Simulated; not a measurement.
# CsIO3, a composed functional: a self-consistent calculation at fixed positions

Program: an electronic-structure code (development build), plane waves with its own PAW datasets. The cell is strained, with displaced atoms. It was generated, and needn't be a real material.

## Input

Lengths are in Å, energies in eV and positions fractional. Keys for the starting density, mixing and convergence are left out.

```yaml
crystal:
  lattice:
    - [3.355437, 1.910356, 2.63847]
    - [-3.33453, 1.863348, 2.646107]
    - [-0.030257, -3.842863, 2.691207]
  atoms:
    - { symbol: Cs, position: [0.343992, 0.303072, 0.273761] }
    - { symbol: I, position: [0.818506, 0.798906, 0.80189] }
    - { symbol: O, position: [0.839696, 0.429824, 0.798708] }
    - { symbol: O, position: [0.809671, 0.809488, 0.375749] }
    - { symbol: O, position: [0.402591, 0.794295, 0.802599] }
kpoints:
  mp_grid: { grid: [2, 2, 2], shift: [0, 0, 0] }
magnetization:
  spin_polarized: false
scf:
  occupations: { method: fermi_dirac }
hamiltonian:
  pseudopotentials: { kind: paw }
  xc:
    exchange: pbe
    correlation: pbe
    exx: { coeff: 0.307, omega: 0.129 }
basis:
  ecutwfc: 420
```

## Result

The hybrid ran on the mesh above. Its free energy and density were then corrected to a 4×4×4 mesh, by adding the change that a PBE run showed between the two meshes.

- Free energy: -14892.4408 eV per cell, -2978.4882 eV per atom (its zero depends on the PAW datasets)
- Valence electrons: 44
- k-points at the start of the run: 8
- Spin: not polarised

Electrons near each atom are the smooth valence density's integral over a sphere (radii in Å: Cs 1.40, I 1.40, O 0.95). The spheres may overlap, only waves up to 11 Å⁻¹ are summed, and the values aren't ionic charges.

| Atom | Electrons |
|---|---|
| Cs 1 | 6.71 |
| I 2 | 15.68 |
| O 3 | 5.84 |
| O 4 | 5.61 |
| O 5 | 5.64 |

Long-wave Fourier components of the smooth valence density, as the integral over the cell of the density times exp(-iG·r), in electrons:

| h k l | d, Å | Re | Im |
|---|---|---|---|
| 0 0 1 | 4.691 | 2.80 | 13.2 |
| 1 0 0 | 4.674 | 2.71 | 13.6 |
| 0 1 0 | 4.645 | 0.69 | 15.1 |
| 1 -1 0 | 3.345 | 11.1 | -1.76 |
| 1 0 -1 | 3.337 | 10.2 | -3.00 |
| 0 1 1 | 3.304 | -13.0 | 1.44 |
| 0 1 -1 | 3.297 | 11.2 | 1.35 |
| 1 0 1 | 3.286 | -10.1 | 4.20 |
| 1 1 0 | 3.247 | -12.3 | 3.78 |
| 1 -1 -1 | 2.740 | -2.68 | 3.13 |
| 1 -1 1 | 2.707 | -2.44 | -3.21 |
| 1 1 -1 | 2.681 | -5.18 | -0.88 |
| 1 1 1 | 2.658 | 6.26 | -4.81 |
| 0 0 2 | 2.345 | -13.4 | 13.4 |

This state isn't known to be the ground state.
